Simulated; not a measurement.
# Se16Al7SnCd4, r2SCAN: a self-consistent calculation at fixed positions

Program: an electronic-structure code (development build), plane waves with its own PAW datasets. The cell is a crystal's, with a point defect. It was generated, and needn't be a real material.

## Input

Lengths are in Å, energies in eV and positions fractional. Keys for the starting density, mixing and convergence are left out.

```yaml
crystal:
  lattice:
    - [-3.042641, 2.971332, 5.3359]
    - [8.79277, 2.949997, 5.167031]
    - [3.021307, 8.866632, -5.321893]
  atoms:
    - { symbol: Se, position: [0.117058, 0.199131, 0.063494] }
    - { symbol: Se, position: [0.642262, 0.715366, 0.057074] }
    - { symbol: Se, position: [0.603188, 0.18519, 0.55373] }
    - { symbol: Se, position: [0.153117, 0.692402, 0.565748] }
    - { symbol: Se, position: [0.080467, 0.063762, 0.460384] }
    - { symbol: Se, position: [0.572803, 0.598725, 0.428117] }
    - { symbol: Se, position: [0.575738, 0.079938, 0.926227] }
    - { symbol: Se, position: [0.108265, 0.577056, 0.944502] }
    - { symbol: Se, position: [0.632113, 0.435893, 0.800673] }
    - { symbol: Se, position: [0.105545, 0.940798, 0.811571] }
    - { symbol: Se, position: [0.140869, 0.445936, 0.299131] }
    - { symbol: Se, position: [0.653641, 0.917751, 0.288936] }
    - { symbol: Se, position: [0.138423, 0.298628, 0.694337] }
    - { symbol: Se, position: [0.656026, 0.802755, 0.711684] }
    - { symbol: Se, position: [0.655886, 0.289286, 0.207397] }
    - { symbol: Se, position: [0.126222, 0.820315, 0.192528] }
    - { symbol: Al, position: [0.004977, 0.116647, 0.638273] }
    - { symbol: Al, position: [0.526236, 0.617869, 0.616315] }
    - { symbol: Sn, position: [0.502002, 0.104175, 0.126312] }
    - { symbol: Al, position: [0.995251, 0.628, 0.118603] }
    - { symbol: Al, position: [0.983326, 0.269462, 0.225672] }
    - { symbol: Al, position: [0.476871, 0.751914, 0.232867] }
    - { symbol: Al, position: [0.522157, 0.240232, 0.761558] }
    - { symbol: Al, position: [0.032326, 0.742741, 0.765558] }
    - { symbol: Cd, position: [0.012568, 0.991524, 0.011938] }
    - { symbol: Cd, position: [0.507027, 0.465476, 0.006911] }
    - { symbol: Cd, position: [0.516001, 0.978283, 0.503872] }
    - { symbol: Cd, position: [0.01151, 0.496544, 0.504518] }
kpoints:
  mp_grid: { grid: [3, 2, 2], shift: [0.5, 0.0, 0.5] }
magnetization:
  spin_polarized: false
scf:
  occupations: { method: fermi_dirac, width: 0.1034 }
  lower_state_search: "off"
hamiltonian:
  pseudopotentials: { kind: paw }
  xc: r2scan
basis:
  ecutwfc: 500
```

## Result

- Free energy: -130562.8966 eV per cell, -4662.9606 eV per atom (its zero depends on the PAW datasets)
- Energy extrapolated to zero smearing: -130562.8210 eV per cell
- Valence electrons: 371
- k-points at the start of the run: 6
- Spin: not polarised

Electrons near each atom are the smooth valence density's integral over a sphere (radii in Å: Se 1.40, Al 1.40, Sn 1.40, Cd 1.40). The spheres may overlap, only waves up to 11 Å⁻¹ are summed, and the values aren't ionic charges.

| Atom | Electrons |
|---|---|
| Se 1 | 15.21 |
| Se 2 | 15.11 |
| Se 3 | 15.07 |
| Se 4 | 15.09 |
| Se 5 | 15.11 |
| Se 6 | 15.31 |
| Se 7 | 15.39 |
| Se 8 | 15.29 |
| Se 9 | 15.20 |
| Se 10 | 15.32 |
| Se 11 | 15.13 |
| Se 12 | 15.26 |
| Se 13 | 15.17 |
| Se 14 | 15.10 |
| Se 15 | 15.27 |
| Se 16 | 15.30 |
| Al 17 | 2.37 |
| Al 18 | 2.34 |
| Sn 19 | 12.55 |
| Al 20 | 2.24 |
| Al 21 | 2.26 |
| Al 22 | 2.32 |
| Al 23 | 2.36 |
| Al 24 | 2.22 |
| Cd 25 | 18.94 |
| Cd 26 | 18.70 |
| Cd 27 | 18.71 |
| Cd 28 | 18.73 |

Long-wave Fourier components of the smooth valence density, as the integral over the cell of the density times exp(-iG·r), in electrons:

| h k l | d, Å | Re | Im |
|---|---|---|---|
| 0 0 1 | 10.320 | 10.6 | -7.62 |
| 0 1 0 | 10.200 | 14.7 | -2.78 |
| 0 1 1 | 8.354 | 6.43 | -13.6 |
| 1 0 0 | 6.642 | -7.57 | 0.62 |
| 0 1 -1 | 6.500 | 8.65 | -3.09 |
| 1 0 -1 | 6.136 | -5.81 | -3.25 |
| 1 1 0 | 6.064 | -7.46 | 15.2 |
| 1 1 -1 | 5.288 | 36.2 | 4.09 |
| 1 -1 -1 | 5.228 | 38.4 | -38.1 |
| 1 -1 0 | 5.174 | -2.35 | 0.24 |
| 1 1 1 | 5.170 | 45.8 | 9.34 |
| 1 0 1 | 5.160 | -0.10 | 7.94 |
| 0 0 2 | 5.160 | 52.1 | -21.4 |
| 0 1 2 | 5.141 | -6.98 | -12.9 |

This state isn't known to be the ground state.
